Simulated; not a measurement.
# F3ErMn, LDA: a self-consistent calculation at fixed positions

Program: an electronic-structure code (development build), plane waves with its own PAW datasets. The cell is a known structure type with other elements put in, at an estimated volume. It was generated, and needn't be a real material.

## Input

Lengths are in Å, energies in eV and positions fractional. Keys for the starting density, mixing and convergence are left out.

```yaml
crystal:
  lattice:
    - [3.94131517, 0.0, 0.0]
    - [0.0, 3.94131517, 0.0]
    - [0.0, 0.0, 3.94131517]
  atoms:
    - { symbol: F, position: [0.5, 0.0, 0.0] }
    - { symbol: F, position: [0.0, 0.5, 0.0] }
    - { symbol: F, position: [0.0, 0.0, 0.5] }
    - { symbol: Er, position: [0.5, 0.5, 0.5] }
    - { symbol: Mn, position: [0.0, 0.0, 0.0] }
kpoints:
  mp_grid: { grid: [5, 5, 5], shift: [0.5, 0.5, 0.5] }
magnetization:
  spin_polarized: false
scf:
  occupations: { method: fermi_dirac }
  lower_state_search: "off"
hamiltonian:
  pseudopotentials: { kind: paw }
  xc: lda
basis:
  ecutwfc: 420
```

## Result

- Free energy: -18085.2354 eV per cell, -3617.0471 eV per atom (its zero depends on the PAW datasets)
- Energy extrapolated to zero smearing: -18084.8699 eV per cell
- Valence electrons: 58
- k-points at the start of the run: 10
- Spin: not polarised

Electrons near each atom are the smooth valence density's integral over a sphere (radii in Å: F 0.96, Er 1.40, Mn 1.40). The spheres may overlap, only waves up to 11 Å⁻¹ are summed, and the values aren't ionic charges.

| Atom | Electrons |
|---|---|
| F 1 | 6.73 |
| F 2 | 6.73 |
| F 3 | 6.73 |
| Er 4 | 19.99 |
| Mn 5 | 15.39 |

Long-wave Fourier components of the smooth valence density, as its integral over the cell times exp(-iG·r), in electrons:

| h k l | d, Å | Re | Im |
|---|---|---|---|
| 0 0 1 | 3.941 | 1.13 | 0.00 |
| 0 1 0 | 3.941 | 1.13 | 0.00 |
| 1 0 0 | 3.941 | 1.13 | 0.00 |
| 0 1 1 | 2.787 | 18.8 | 0.00 |
| 0 1 -1 | 2.787 | 18.8 | 0.00 |
| 1 0 1 | 2.787 | 18.8 | 0.00 |
| 1 0 -1 | 2.787 | 18.8 | 0.00 |
| 1 1 0 | 2.787 | 18.8 | 0.00 |
| 1 -1 0 | 2.787 | 18.8 | 0.00 |
| 1 1 1 | 2.276 | -16.8 | 0.00 |
| 1 1 -1 | 2.276 | -16.8 | 0.00 |
| 1 -1 1 | 2.276 | -16.8 | 0.00 |
| 1 -1 -1 | 2.276 | -16.8 | 0.00 |
| 0 0 2 | 1.971 | 29.3 | 0.00 |

This state isn't known to be the ground state.
